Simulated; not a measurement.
# ScC2, PBE: a self-consistent calculation at fixed positions

Program: an electronic-structure code (development build), plane waves with its own PAW datasets. The cell is a known structure type with other elements put in, then strained and with its atoms displaced. It was generated, and needn't be a real material.

## Input

Lengths are in Å, energies in eV and positions fractional. Keys for the starting density, mixing and convergence are left out.

```yaml
crystal:
  lattice:
    - [-0.011112, 3.562306, -0.080585]
    - [3.627546, -0.011112, 0.002003]
    - [1.806543, 1.842945, -2.947039]
  atoms:
    - { symbol: Sc, position: [0.002304, 0.010029, 0.981732] }
    - { symbol: C, position: [0.374365, 0.384057, 0.190898] }
    - { symbol: C, position: [0.588912, 0.584228, 0.777149] }
kpoints:
  mp_grid: { grid: [6, 6, 6], shift: [0.5, 0.0, 0.0] }
magnetization:
  spin_polarized: false
scf:
  occupations: { method: fermi_dirac }
  lower_state_search: "off"
hamiltonian:
  pseudopotentials: { kind: paw }
  xc: pbe
basis:
  ecutwfc: 420
```

## Result

- Free energy: -2637.6236 eV per cell, -879.2079 eV per atom (its zero depends on the PAW datasets)
- Energy extrapolated to zero smearing: -2637.6062 eV per cell
- Valence electrons: 19
- k-points at the start of the run: 108
- Spin: not polarised

Electrons near each atom are the smooth valence density's integral over a sphere (radii in Å: Sc 1.40, C 1.06). The spheres may overlap, only waves up to 11 Å⁻¹ are summed, and the values aren't ionic charges.

| Atom | Electrons |
|---|---|
| Sc 1 | 9.55 |
| C 2 | 4.45 |
| C 3 | 4.45 |

Long-wave Fourier components of the smooth valence density, as its integral over the cell times exp(-iG·r), in electrons:

| h k l | d, Å | Re | Im |
|---|---|---|---|
| 1 0 1 | 3.099 | 2.56 | -0.21 |
| 0 1 0 | 3.078 | 2.50 | -0.81 |
| 0 1 1 | 3.076 | 2.69 | -0.44 |
| 1 0 0 | 2.975 | 2.60 | -0.53 |
| 0 0 1 | 2.905 | 7.04 | 0.80 |
| 1 -1 0 | 2.549 | 9.44 | 0.33 |
| 1 1 1 | 2.533 | 9.17 | 1.42 |
| 1 -1 1 | 1.948 | 4.60 | 0.72 |
| 1 1 2 | 1.940 | 4.44 | 0.84 |
| 1 -1 -1 | 1.885 | 4.25 | -0.29 |
| 1 1 0 | 1.880 | 4.30 | -0.16 |
| 0 2 1 | 1.814 | 5.46 | 0.56 |
| 2 0 1 | 1.780 | 5.23 | 0.93 |
| 1 0 2 | 1.735 | 3.52 | 0.80 |

This state isn't known to be the ground state.
